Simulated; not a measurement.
# Te4Se2La2, LDA: a self-consistent calculation at fixed positions

Program: an electronic-structure code (development build), plane waves with its own PAW datasets. The cell is strained, with displaced atoms. It was generated, and needn't be a real material.

## Input

Lengths are in Å, energies in eV and positions fractional. Keys for the starting density, mixing and convergence are left out.

```yaml
crystal:
  lattice:
    - [4.404654, 0.057092, 0.022037]
    - [2.033523, -12.638787, -0.122915]
    - [-0.022099, -0.045424, -4.292404]
  atoms:
    - { symbol: Te, position: [0.938959, 0.141234, 0.738705] }
    - { symbol: Te, position: [0.065135, 0.850661, 0.255551] }
    - { symbol: Te, position: [0.573089, 0.86225, 0.744451] }
    - { symbol: Te, position: [0.454663, 0.151209, 0.221025] }
    - { symbol: Se, position: [0.294228, 0.415755, 0.730842] }
    - { symbol: Se, position: [0.69084, 0.586732, 0.252807] }
    - { symbol: La, position: [0.17693, 0.643791, 0.731863] }
    - { symbol: La, position: [0.822628, 0.354338, 0.268501] }
kpoints:
  mp_grid: { grid: [4, 2, 4], shift: [0.5, 0.0, 0.0] }
magnetization:
  spin_polarized: false
scf:
  occupations: { method: fermi_dirac }
  lower_state_search: "off"
hamiltonian:
  pseudopotentials: { kind: paw }
  xc: lda
basis:
  ecutwfc: 420
```

## Result

- Free energy: -50237.3094 eV per cell, -6279.6637 eV per atom (its zero depends on the PAW datasets)
- Energy extrapolated to zero smearing: -50237.2733 eV per cell
- Valence electrons: 118
- k-points at the start of the run: 16
- Spin: not polarised

Electrons near each atom are the smooth valence density's integral over a sphere (radii in Å: Te 1.40, Se 1.40, La 1.40). The spheres may overlap, only waves up to 11 Å⁻¹ are summed, and the values aren't ionic charges.

| Atom | Electrons |
|---|---|
| Te 1 | 14.05 |
| Te 2 | 14.05 |
| Te 3 | 14.03 |
| Te 4 | 14.07 |
| Se 5 | 15.09 |
| Se 6 | 15.08 |
| La 7 | 8.16 |
| La 8 | 8.16 |

Long-wave Fourier components of the smooth valence density, as the integral over the cell of the density times exp(-iG·r), in electrons:

| h k l | d, Å | Re | Im |
|---|---|---|---|
| 0 1 0 | 12.662 | -1.60 | -0.19 |
| 0 2 0 | 6.331 | -3.92 | -0.06 |
| 1 0 0 | 4.357 | -2.90 | 1.27 |
| 1 1 0 | 4.319 | 0.42 | 2.75 |
| 0 0 1 | 4.292 | -2.82 | 0.05 |
| 0 3 0 | 4.221 | -30.6 | 1.25 |
| 0 1 1 | 4.091 | 6.49 | 0.22 |
| 0 1 -1 | 4.039 | -1.36 | -2.27 |
| 1 -1 0 | 3.947 | 7.24 | 1.17 |
| 1 2 0 | 3.863 | 6.42 | 0.99 |
| 0 2 1 | 3.587 | -12.0 | 0.26 |
| 0 2 -1 | 3.518 | 10.4 | -6.01 |
| 1 -2 0 | 3.367 | -16.4 | -0.77 |
| 1 3 0 | 3.281 | -15.4 | -4.30 |

This state isn't known to be the ground state.
